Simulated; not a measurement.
# O6WBa2Lu, a composed functional: a self-consistent calculation at fixed positions

Program: an electronic-structure code (development build), plane waves with its own PAW datasets. The cell is a known structure type with other elements put in, then strained and with its atoms displaced. It was generated, and needn't be a real material.

## Input

Lengths are in Å, energies in eV and positions fractional. Keys for the starting density, mixing and convergence are left out.

```yaml
crystal:
  lattice:
    - [0.032006, 4.230198, 4.249307]
    - [4.230298, 0.045801, 4.235513]
    - [4.26125, 4.247356, 0.014849]
  atoms:
    - { symbol: O, position: [0.775074, 0.220479, 0.233499] }
    - { symbol: O, position: [0.229138, 0.794201, 0.186894] }
    - { symbol: O, position: [0.205955, 0.741457, 0.775076] }
    - { symbol: O, position: [0.756991, 0.224905, 0.7633] }
    - { symbol: O, position: [0.218559, 0.25739, 0.774878] }
    - { symbol: O, position: [0.757451, 0.794495, 0.18484] }
    - { symbol: W, position: [0.001978, 0.973565, 0.003476] }
    - { symbol: Ba, position: [0.214051, 0.247036, 0.279763] }
    - { symbol: Ba, position: [0.742964, 0.762913, 0.751655] }
    - { symbol: Lu, position: [0.521697, 0.488271, 0.461683] }
kpoints:
  mp_grid: { grid: [4, 4, 4], shift: [0.5, 0.5, 0.0] }
magnetization:
  spin_polarized: false
scf:
  occupations: { method: fermi_dirac }
  lower_state_search: "off"
hamiltonian:
  pseudopotentials: { kind: paw }
  xc: { exchange: r2scan, correlation: pbesol }
basis:
  ecutwfc: 500
```

## Result

- Free energy: -40548.2539 eV per cell, -4054.8254 eV per atom (its zero depends on the PAW datasets)
- Energy extrapolated to zero smearing: -40548.2009 eV per cell
- Valence electrons: 95
- k-points at the start of the run: 32
- Spin: not polarised

Electrons near each atom are the smooth valence density's integral over a sphere (radii in Å: O 0.95, W 1.40, Ba 1.40, Lu 1.40). The spheres may overlap, only waves up to 11 Å⁻¹ are summed, and the values aren't ionic charges.

| Atom | Electrons |
|---|---|
| O 1 | 5.79 |
| O 2 | 5.91 |
| O 3 | 5.75 |
| O 4 | 5.75 |
| O 5 | 5.70 |
| O 6 | 5.86 |
| W 7 | 13.65 |
| Ba 8 | 7.36 |
| Ba 9 | 7.37 |
| Lu 10 | 23.03 |

Long-wave Fourier components of the smooth valence density, as its integral over the cell times exp(-iG·r), in electrons:

| h k l | d, Å | Re | Im |
|---|---|---|---|
| 1 1 1 | 4.916 | -10.6 | -2.25 |
| 0 0 1 | 4.894 | -4.05 | -4.14 |
| 1 0 0 | 4.867 | -4.62 | 3.18 |
| 0 1 0 | 4.846 | -5.75 | -0.31 |
| 1 1 0 | 4.235 | 29.3 | 1.70 |
| 0 1 1 | 4.229 | 28.3 | 8.70 |
| 1 0 1 | 4.215 | 29.7 | 1.82 |
| 1 1 2 | 3.008 | 21.0 | 4.95 |
| 2 1 1 | 2.998 | 21.9 | 1.70 |
| 1 2 1 | 2.993 | 21.4 | 5.63 |
| 1 0 -1 | 2.992 | 21.5 | -6.06 |
| 0 1 -1 | 2.978 | 23.4 | 4.45 |
| 1 -1 0 | 2.964 | 21.7 | -1.96 |
| 1 2 2 | 2.562 | -10.0 | -5.82 |

This state isn't known to be the ground state.
